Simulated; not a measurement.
# Re2Sc, a composed functional: a self-consistent calculation at fixed positions

Program: an electronic-structure code (development build), plane waves with its own PAW datasets. The cell is a known structure type with other elements put in, at an estimated volume. It was generated, and needn't be a real material.

## Input

Lengths are in Å, energies in eV and positions fractional. Keys for the starting density, mixing and convergence are left out.

```yaml
crystal:
  lattice:
    - [0.0, 2.89539728, 2.89539728]
    - [2.89539728, 0.0, 2.89539728]
    - [2.89539728, 2.89539728, 0.0]
  atoms:
    - { symbol: Re, position: [0.25, 0.25, 0.25] }
    - { symbol: Re, position: [0.75, 0.75, 0.75] }
    - { symbol: Sc, position: [0.0, 0.0, 0.0] }
kpoints:
  mp_grid: { grid: [5, 5, 5], shift: [0.0, 0.0, 0.0] }
magnetization:
  spin_polarized: false
scf:
  occupations: { method: fermi_dirac }
  lower_state_search: "off"
hamiltonian:
  pseudopotentials: { kind: paw }
  xc: { exchange: slater, correlation: pbe }
basis:
  ecutwfc: 420
```

## Result

- Free energy: -23103.1271 eV per cell, -7701.0424 eV per atom (its zero depends on the PAW datasets)
- Energy extrapolated to zero smearing: -23103.0565 eV per cell
- Valence electrons: 41
- k-points at the start of the run: 10
- Spin: not polarised

Electrons near each atom are the smooth valence density's integral over a sphere (radii in Å: Re 1.40, Sc 1.40). The spheres may overlap, only waves up to 11 Å⁻¹ are summed, and the values aren't ionic charges.

| Atom | Electrons |
|---|---|
| Re 1 | 13.83 |
| Re 2 | 13.83 |
| Sc 3 | 11.03 |

Long-wave Fourier components of the smooth valence density, as its integral over the cell times exp(-iG·r), in electrons:

| h k l | d, Å | Re | Im |
|---|---|---|---|
| 0 0 1 | 3.343 | 7.02 | 0.00 |
| 0 1 0 | 3.343 | 7.02 | 0.00 |
| 1 0 0 | 3.343 | 7.02 | 0.00 |
| 1 1 1 | 3.343 | 7.02 | 0.00 |
| 0 1 1 | 2.895 | -9.46 | 0.00 |
| 1 0 1 | 2.895 | -9.46 | 0.00 |
| 1 1 0 | 2.895 | -9.46 | 0.00 |
| 0 1 -1 | 2.047 | 13.7 | 0.00 |
| 1 0 -1 | 2.047 | 13.7 | 0.00 |
| 1 1 2 | 2.047 | 13.7 | 0.00 |
| 1 2 1 | 2.047 | 13.7 | 0.00 |
| 1 -1 0 | 2.047 | 13.7 | 0.00 |
| 2 1 1 | 2.047 | 13.7 | 0.00 |
| 0 1 2 | 1.746 | 3.18 | 0.00 |

This state isn't known to be the ground state.
